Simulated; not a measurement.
# SiH, PBE: a self-consistent calculation at fixed positions

Program: an electronic-structure code (development build), plane waves with its own PAW datasets. The system is an isolated atom, molecule or cluster in a periodic box.

## Input

Lengths are in Å, energies in eV and positions fractional. Keys for the starting density, mixing and convergence are left out.

```yaml
crystal:
  lattice:
    - [10.56542, 0.0, 0.0]
    - [0.0, 10.56542, 0.0]
    - [0.0, 0.0, 10.56542]
  atoms:
    - { symbol: Si, position: [0.5, 0.5, 0.426962457], spin: -0.68 }
    - { symbol: H, position: [0.5, 0.5, 0.573037543], spin: 0.6 }
kpoints:
  mp_grid: { grid: [1, 1, 1], shift: [0.0, 0.0, 0.0] }
magnetization:
  spin_polarized: true
scf:
  occupations: { method: fermi_dirac }
hamiltonian:
  pseudopotentials: { kind: paw }
  xc: pbe
basis:
  ecutwfc: 420
```

## Result

- Free energy: -648.0388 eV per cell, -324.0194 eV per atom (its zero depends on the PAW datasets)
- Valence electrons: 5
- Spin: collinear
- Total spin moment of the cell: about -1.0 μB

Electrons near each atom are the smooth valence density's integral over a sphere (radii in Å: Si 1.40, H 0.66). The spheres may overlap, only waves up to 11 Å⁻¹ are summed, and the values aren't ionic charges. The spin moments are the program's own, from other spheres that don't overlap.

| Atom | Electrons | Spin moment, μB |
|---|---|---|
| Si 1 | 2.86 | -0.07 |
| H 2 | 0.70 | 0.01 |

Long-wave Fourier components of the smooth valence density, as its integral over the cell times exp(-iG·r), in electrons:

| h k l | d, Å | Re | Im |
|---|---|---|---|
| 0 0 1 | 10.565 | -4.01 | -1.14 |
| 0 1 0 | 10.565 | -4.55 | 0.00 |
| 1 0 0 | 10.565 | -4.55 | 0.00 |
| 0 1 1 | 7.471 | 3.66 | 0.99 |
| 0 1 -1 | 7.471 | 3.66 | -0.99 |
| 1 0 1 | 7.471 | 3.66 | 0.99 |
| 1 0 -1 | 7.471 | 3.66 | -0.99 |
| 1 1 0 | 7.471 | 4.16 | 0.00 |
| 1 -1 0 | 7.471 | 4.16 | 0.00 |
| 1 1 1 | 6.100 | -3.35 | -0.86 |
| 1 1 -1 | 6.100 | -3.35 | 0.86 |
| 1 -1 1 | 6.100 | -3.35 | -0.86 |
| 1 -1 -1 | 6.100 | -3.35 | 0.86 |
| 0 0 2 | 5.283 | 1.92 | 1.25 |

This state isn't known to be the ground state.
